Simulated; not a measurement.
# Rb2Pa2F12, a composed functional: a self-consistent calculation at fixed positions

Program: an electronic-structure code (development build), plane waves with its own PAW datasets. The cell matches entry 1008938 of the Crystallography Open Database, at 0.987 times its volume per atom.

## Input

Lengths are in Å, energies in eV and positions fractional. Keys for the starting density, mixing and convergence are left out.

```yaml
crystal:
  lattice:
    - [4.006388, 5.985961, 0.0]
    - [4.006388, -5.985961, 0.0]
    - [0.0, 0.0, -5.834931]
  atoms:
    - { symbol: Rb, position: [0.25, 0.75, 0.5468] }
    - { symbol: Rb, position: [0.75, 0.25, 0.4532] }
    - { symbol: Pa, position: [0.5, 0.0, 0.0] }
    - { symbol: Pa, position: [0.0, 0.5, 0.0] }
    - { symbol: F, position: [0.4294, 0.5706, 0.8541] }
    - { symbol: F, position: [0.0706, 0.9294, 0.8541] }
    - { symbol: F, position: [0.5706, 0.4294, 0.1459] }
    - { symbol: F, position: [0.9294, 0.0706, 0.1459] }
    - { symbol: F, position: [0.6855, 0.9263, 0.7524] }
    - { symbol: F, position: [0.8145, 0.5737, 0.7524] }
    - { symbol: F, position: [0.9263, 0.6855, 0.2476] }
    - { symbol: F, position: [0.5737, 0.8145, 0.2476] }
    - { symbol: F, position: [0.3145, 0.0737, 0.2476] }
    - { symbol: F, position: [0.1855, 0.4263, 0.2476] }
    - { symbol: F, position: [0.0737, 0.3145, 0.7524] }
    - { symbol: F, position: [0.4263, 0.1855, 0.7524] }
kpoints:
  mp_grid: { grid: [3, 3, 3], shift: [0.5, 0.5, 0.0] }
magnetization:
  spin_polarized: false
scf:
  occupations: { method: fermi_dirac }
  lower_state_search: "off"
hamiltonian:
  pseudopotentials: { kind: paw }
  xc: { exchange: rpw86, correlation: lda }
basis:
  ecutwfc: 420
```

## Result

- Free energy: -44305.6159 eV per cell, -2769.1010 eV per atom (its zero depends on the PAW datasets)
- Energy extrapolated to zero smearing: -44305.5582 eV per cell
- Valence electrons: 128
- k-points at the start of the run: 8
- Spin: not polarised

Electrons near each atom are the smooth valence density's integral over a sphere (radii in Å: Rb 1.40, Pa 1.40, F 0.96). The spheres may overlap, only waves up to 11 Å⁻¹ are summed, and the values aren't ionic charges.

| Atom | Electrons |
|---|---|
| Rb 1 | 7.51 |
| Rb 2 | 7.51 |
| Pa 3 | 9.64 |
| Pa 4 | 9.64 |
| F 5 | 6.56 |
| F 6 | 6.56 |
| F 7 | 6.56 |
| F 8 | 6.56 |
| F 9 | 6.66 |
| F 10 | 6.66 |
| F 11 | 6.66 |
| F 12 | 6.66 |
| F 13 | 6.66 |
| F 14 | 6.66 |
| F 15 | 6.66 |
| F 16 | 6.66 |

Long-wave Fourier components of the smooth valence density, as the integral over the cell of the density times exp(-iG·r), in electrons:

| h k l | d, Å | Re | Im |
|---|---|---|---|
| 1 -1 0 | 5.986 | -12.1 | 0.00 |
| 0 0 1 | 5.835 | 22.1 | 0.00 |
| 0 1 1 | 4.388 | -0.30 | 0.00 |
| 0 1 -1 | 4.388 | 0.30 | 0.00 |
| 1 0 1 | 4.388 | 0.30 | 0.00 |
| 1 0 -1 | 4.388 | -0.30 | 0.00 |
| 1 -1 1 | 4.178 | 6.55 | 0.00 |
| 1 -1 -1 | 4.178 | 6.55 | 0.00 |
| 1 1 0 | 4.006 | -15.3 | 0.00 |
| 0 2 0 | 3.329 | 14.3 | 0.00 |
| 2 0 0 | 3.329 | 14.3 | 0.00 |
| 1 1 1 | 3.303 | -6.37 | 0.00 |
| 1 1 -1 | 3.303 | -6.37 | 0.00 |
| 1 -2 1 | 3.047 | 3.12 | 0.00 |

This state isn't known to be the ground state.
